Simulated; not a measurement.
# Sr3As3Na3, PBE: a self-consistent calculation at fixed positions

Program: an electronic-structure code (development build), plane waves with its own PAW datasets. The cell is strained, with displaced atoms. It was generated, and needn't be a real material.

## Input

Lengths are in Å, energies in eV and positions fractional. Keys for the starting density, mixing and convergence are left out.

```yaml
crystal:
  lattice:
    - [3.872141, 6.897395, -0.007606]
    - [-3.977871, 6.958438, -0.041216]
    - [0.019683, -0.016508, 4.451805]
  atoms:
    - { symbol: Sr, position: [0.585408, 0.427862, 0.530049] }
    - { symbol: Sr, position: [0.399162, 0.000521, 0.48497] }
    - { symbol: Sr, position: [0.003476, 0.584195, 0.476233] }
    - { symbol: As, position: [0.005141, 0.996973, 0.519446] }
    - { symbol: As, position: [0.332265, 0.324144, 0.988692] }
    - { symbol: As, position: [0.6624, 0.669844, 0.980812] }
    - { symbol: Na, position: [0.238567, 0.751238, 0.993161] }
    - { symbol: Na, position: [0.748903, 0.993744, 0.011692] }
    - { symbol: Na, position: [0.015734, 0.229078, 0.01103] }
kpoints:
  mp_grid: { grid: [3, 3, 4], shift: [0.0, 0.5, 0.0] }
magnetization:
  spin_polarized: false
scf:
  occupations: { method: fermi_dirac, width: 0.0403 }
  lower_state_search: "off"
hamiltonian:
  pseudopotentials: { kind: paw }
  xc: pbe
basis:
  ecutwfc: 420
```

## Result

- Free energy: -29667.9487 eV per cell, -3296.4387 eV per atom (its zero depends on the PAW datasets)
- Energy extrapolated to zero smearing: -29667.9487 eV per cell
- Valence electrons: 102
- k-points at the start of the run: 19
- Spin: not polarised

Electrons near each atom are the smooth valence density's integral over a sphere (radii in Å: Sr 1.40, As 1.40, Na 1.40). The spheres may overlap, only waves up to 11 Å⁻¹ are summed, and the values aren't ionic charges.

| Atom | Electrons |
|---|---|
| Sr 1 | 8.02 |
| Sr 2 | 8.05 |
| Sr 3 | 8.03 |
| As 4 | 14.05 |
| As 5 | 14.05 |
| As 6 | 14.06 |
| Na 7 | 8.39 |
| Na 8 | 8.35 |
| Na 9 | 8.37 |

Long-wave Fourier components of the smooth valence density, as the integral over the cell of the density times exp(-iG·r), in electrons:

| h k l | d, Å | Re | Im |
|---|---|---|---|
| 1 1 0 | 6.927 | 1.98 | -1.42 |
| 0 1 0 | 6.875 | 4.10 | 0.94 |
| 1 0 0 | 6.785 | 3.04 | -2.34 |
| 0 0 1 | 4.452 | 15.6 | 2.81 |
| 1 2 0 | 4.007 | 19.9 | 3.63 |
| 2 1 0 | 3.954 | 20.7 | -1.67 |
| 1 -1 0 | 3.925 | 23.4 | 1.63 |
| 1 1 -1 | 3.757 | -13.4 | -1.74 |
| 0 1 -1 | 3.756 | -9.39 | 0.51 |
| 1 1 1 | 3.733 | -11.8 | 3.92 |
| 1 0 1 | 3.729 | -12.3 | -1.48 |
| 0 1 1 | 3.718 | -10.1 | -1.50 |
| 1 0 -1 | 3.715 | -11.2 | 1.60 |
| 2 2 0 | 3.464 | 3.50 | -1.80 |

This state isn't known to be the ground state.
